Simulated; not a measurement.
# LuAl8Fe4, r2SCAN: a self-consistent calculation at fixed positions

Program: an electronic-structure code (development build), plane waves with its own PAW datasets. The cell matches entry 8104154 of the Crystallography Open Database, at 0.985 times its volume per atom.

## Input

Lengths are in Å, energies in eV and positions fractional. Keys for the starting density, mixing and convergence are left out.

```yaml
crystal:
  lattice:
    - [0.0, 0.0, 5.019211]
    - [4.341273, -4.341273, 2.509606]
    - [4.341273, 4.341273, -2.509606]
  atoms:
    - { symbol: Lu, position: [0.0, 0.0, 0.0] }
    - { symbol: Al, position: [0.5, 0.7807, 0.7807] }
    - { symbol: Al, position: [0.2807, 0.2193, 0.7807] }
    - { symbol: Al, position: [0.5, 0.2193, 0.2193] }
    - { symbol: Al, position: [0.7193, 0.7807, 0.2193] }
    - { symbol: Al, position: [0.0, 0.34049, 0.34049] }
    - { symbol: Al, position: [0.34049, 0.65951, 0.34049] }
    - { symbol: Al, position: [0.0, 0.65951, 0.65951] }
    - { symbol: Al, position: [0.65951, 0.34049, 0.65951] }
    - { symbol: Fe, position: [0.5, 0.0, 0.5] }
    - { symbol: Fe, position: [0.5, 0.5, 0.0] }
    - { symbol: Fe, position: [0.0, 0.0, 0.5] }
    - { symbol: Fe, position: [0.0, 0.5, 0.0] }
kpoints:
  mp_grid: { grid: [4, 3, 3], shift: [0.5, 0.0, 0.0] }
magnetization:
  spin_polarized: false
scf:
  occupations: { method: fermi_dirac, width: 0.0101 }
  lower_state_search: "off"
hamiltonian:
  pseudopotentials: { kind: paw }
  xc: r2scan
basis:
  ecutwfc: 500
```

## Result

- Free energy: -37013.3623 eV per cell, -2847.1817 eV per atom (its zero depends on the PAW datasets)
- Energy extrapolated to zero smearing: -37013.3568 eV per cell
- Valence electrons: 113
- k-points at the start of the run: 12
- Spin: not polarised

Electrons near each atom are the smooth valence density's integral over a sphere (radii in Å: Lu 1.40, Al 1.40, Fe 1.40). The spheres may overlap, only waves up to 11 Å⁻¹ are summed, and the values aren't ionic charges.

| Atom | Electrons |
|---|---|
| Lu 1 | 22.90 |
| Al 2 | 2.46 |
| Al 3 | 2.46 |
| Al 4 | 2.46 |
| Al 5 | 2.46 |
| Al 6 | 2.27 |
| Al 7 | 2.27 |
| Al 8 | 2.27 |
| Al 9 | 2.27 |
| Fe 10 | 16.02 |
| Fe 11 | 16.02 |
| Fe 12 | 16.02 |
| Fe 13 | 16.02 |

Long-wave Fourier components of the smooth valence density, as its integral over the cell times exp(-iG·r), in electrons:

| h k l | d, Å | Re | Im |
|---|---|---|---|
| 0 0 1 | 6.139 | 19.6 | 0.00 |
| 0 1 0 | 6.139 | 19.6 | 0.00 |
| 1 0 0 | 4.345 | 18.4 | 0.00 |
| 1 0 -1 | 4.345 | 18.4 | 0.00 |
| 1 1 0 | 4.345 | 18.4 | 0.00 |
| 1 1 -1 | 4.345 | 18.4 | 0.00 |
| 0 1 -1 | 4.341 | -32.0 | 0.00 |
| 0 1 1 | 4.341 | -32.0 | 0.00 |
| 1 0 1 | 3.071 | 17.2 | 0.00 |
| 1 1 -2 | 3.071 | 17.2 | 0.00 |
| 1 0 -2 | 3.071 | 17.2 | 0.00 |
| 1 1 1 | 3.071 | 17.2 | 0.00 |
| 1 2 0 | 3.071 | 17.2 | 0.00 |
| 1 2 -1 | 3.071 | 17.2 | 0.00 |

This state isn't known to be the ground state.
